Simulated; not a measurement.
# In4N4, PBE: a self-consistent calculation at fixed positions

Program: an electronic-structure code (development build), plane waves with its own PAW datasets. The cell is strained, with displaced atoms. It was generated, and needn't be a real material.

## Input

Lengths are in Å, energies in eV and positions fractional. Keys for the starting density, mixing and convergence are left out.

```yaml
crystal:
  lattice:
    - [5.341962, 3.066501, 0.00038]
    - [-1.808051, 3.113953, -0.021051]
    - [0.017266, -0.029199, 5.783073]
  atoms:
    - { symbol: In, position: [0.140055, 0.579138, 0.014449] }
    - { symbol: In, position: [0.6742, 0.969241, 0.000541] }
    - { symbol: In, position: [0.328826, 0.004203, 0.4739] }
    - { symbol: In, position: [0.872655, 0.5076, 0.50978] }
    - { symbol: "N", position: [0.129574, 0.567954, 0.408706] }
    - { symbol: "N", position: [0.67263, 0.043178, 0.41318] }
    - { symbol: "N", position: [0.257966, 0.964343, 0.887075] }
    - { symbol: "N", position: [0.824102, 0.538522, 0.866555] }
kpoints:
  mp_grid: { grid: [3, 5, 3], shift: [0.0, 0.0, 0.0] }
magnetization:
  spin_polarized: false
scf:
  occupations: { method: fermi_dirac }
  lower_state_search: "off"
hamiltonian:
  pseudopotentials: { kind: paw }
  xc: pbe
basis:
  ecutwfc: 420
```

## Result

- Free energy: -23920.5749 eV per cell, -2990.0719 eV per atom (its zero depends on the PAW datasets)
- Energy extrapolated to zero smearing: -23920.5670 eV per cell
- Valence electrons: 72
- k-points at the start of the run: 23
- Spin: not polarised

Electrons near each atom are the smooth valence density's integral over a sphere (radii in Å: In 1.40, N 1.02). The spheres may overlap, only waves up to 11 Å⁻¹ are summed, and the values aren't ionic charges.

| Atom | Electrons |
|---|---|
| In 1 | 12.22 |
| In 2 | 11.57 |
| In 3 | 11.60 |
| In 4 | 12.41 |
| N 5 | 5.18 |
| N 6 | 4.73 |
| N 7 | 4.93 |
| N 8 | 4.93 |

Long-wave Fourier components of the smooth valence density, as the integral over the cell of the density times exp(-iG·r), in electrons:

| h k l | d, Å | Re | Im |
|---|---|---|---|
| 1 0 0 | 6.160 | 7.28 | -0.25 |
| 0 0 1 | 5.783 | -1.07 | -0.54 |
| 1 0 1 | 4.216 | -2.29 | 2.58 |
| 1 0 -1 | 4.216 | 2.06 | -0.08 |
| 0 1 0 | 3.601 | 1.07 | 8.34 |
| 1 -1 0 | 3.115 | -25.7 | -5.48 |
| 1 1 0 | 3.102 | -19.5 | 2.31 |
| 2 0 0 | 3.080 | -18.3 | -3.07 |
| 0 1 -1 | 3.073 | 1.64 | 7.07 |
| 0 1 1 | 3.041 | 0.49 | 4.17 |
| 0 0 2 | 2.891 | 31.7 | 13.0 |
| 1 -1 1 | 2.754 | 8.40 | 15.7 |
| 1 1 -1 | 2.745 | -3.85 | 13.5 |
| 1 -1 -1 | 2.731 | -3.22 | 10.5 |

This state isn't known to be the ground state.
